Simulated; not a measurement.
# Ge2Se2Y, a composed functional: a self-consistent calculation at fixed positions

Program: an electronic-structure code (development build), plane waves with its own PAW datasets. The cell is a slab in vacuum. It was generated, and needn't be a real material.

## Input

Lengths are in Å, energies in eV and positions fractional. Keys for the starting density, mixing and convergence are left out.

```yaml
crystal:
  lattice:
    - [6.302739, 0.0, 0.0]
    - [-2.977302, 8.480138, 0.0]
    - [0.0, 0.0, 18.43243104]
  atoms:
    - { symbol: Ge, position: [0.304267, 0.293374, 0.47152204] }
    - { symbol: Ge, position: [0.547378, 0.874128, 0.47081138] }
    - { symbol: Se, position: [0.142218, 0.579754, 0.46114373] }
    - { symbol: Se, position: [0.589088, 0.533921, 0.46758228] }
    - { symbol: "Y", position: [0.734879, 0.225125, 0.53885627] }
kpoints:
  mp_grid: { grid: [3, 2, 1], shift: [0.5, 0.5, 0.0] }
magnetization:
  spin_polarized: false
scf:
  occupations: { method: fermi_dirac }
  lower_state_search: "off"
hamiltonian:
  pseudopotentials: { kind: paw }
  xc: { exchange: { rpbe: 0.74, pbe: 0.26 }, correlation: pbe }
efield:
  axis: 3
  dipole_correction: true
  amplitude: 0.219
basis:
  ecutwfc: 420
```

## Result

- Free energy: -23395.2876 eV per cell, -4679.0575 eV per atom (its zero depends on the PAW datasets)
- Energy extrapolated to zero smearing: -23395.1690 eV per cell
- Valence electrons: 71
- k-points at the start of the run: 3
- Spin: not polarised

Electrons near each atom are the smooth valence density's integral over a sphere (radii in Å: Ge 1.40, Se 1.40, Y 1.40). The spheres may overlap, only waves up to 11 Å⁻¹ are summed, and the values aren't ionic charges.

| Atom | Electrons |
|---|---|
| Ge 1 | 12.66 |
| Ge 2 | 12.36 |
| Se 3 | 14.65 |
| Se 4 | 14.85 |
| Y 5 | 8.64 |

Long-wave Fourier components of the smooth valence density, as its integral over the cell times exp(-iG·r), in electrons:

| h k l | d, Å | Re | Im |
|---|---|---|---|
| 0 0 1 | 18.432 | -68.4 | -9.62 |
| 0 0 2 | 9.216 | 61.1 | 18.2 |
| 0 1 0 | 8.480 | -21.0 | -2.07 |
| 0 1 1 | 7.704 | 24.1 | 7.45 |
| 0 1 -1 | 7.704 | 16.2 | -3.49 |
| 0 1 2 | 6.240 | -25.2 | -12.0 |
| 0 1 -2 | 6.240 | -10.6 | 8.49 |
| 0 0 3 | 6.144 | -50.6 | -25.0 |
| 1 0 0 | 5.947 | -20.0 | -3.39 |
| 1 -1 0 | 5.868 | -1.58 | 11.2 |
| 1 0 1 | 5.660 | 15.0 | 6.29 |
| 1 0 -1 | 5.660 | 23.9 | 0.39 |
| 1 -1 1 | 5.591 | 3.25 | -13.3 |
| 1 -1 -1 | 5.591 | -0.77 | -8.28 |

This state isn't known to be the ground state.
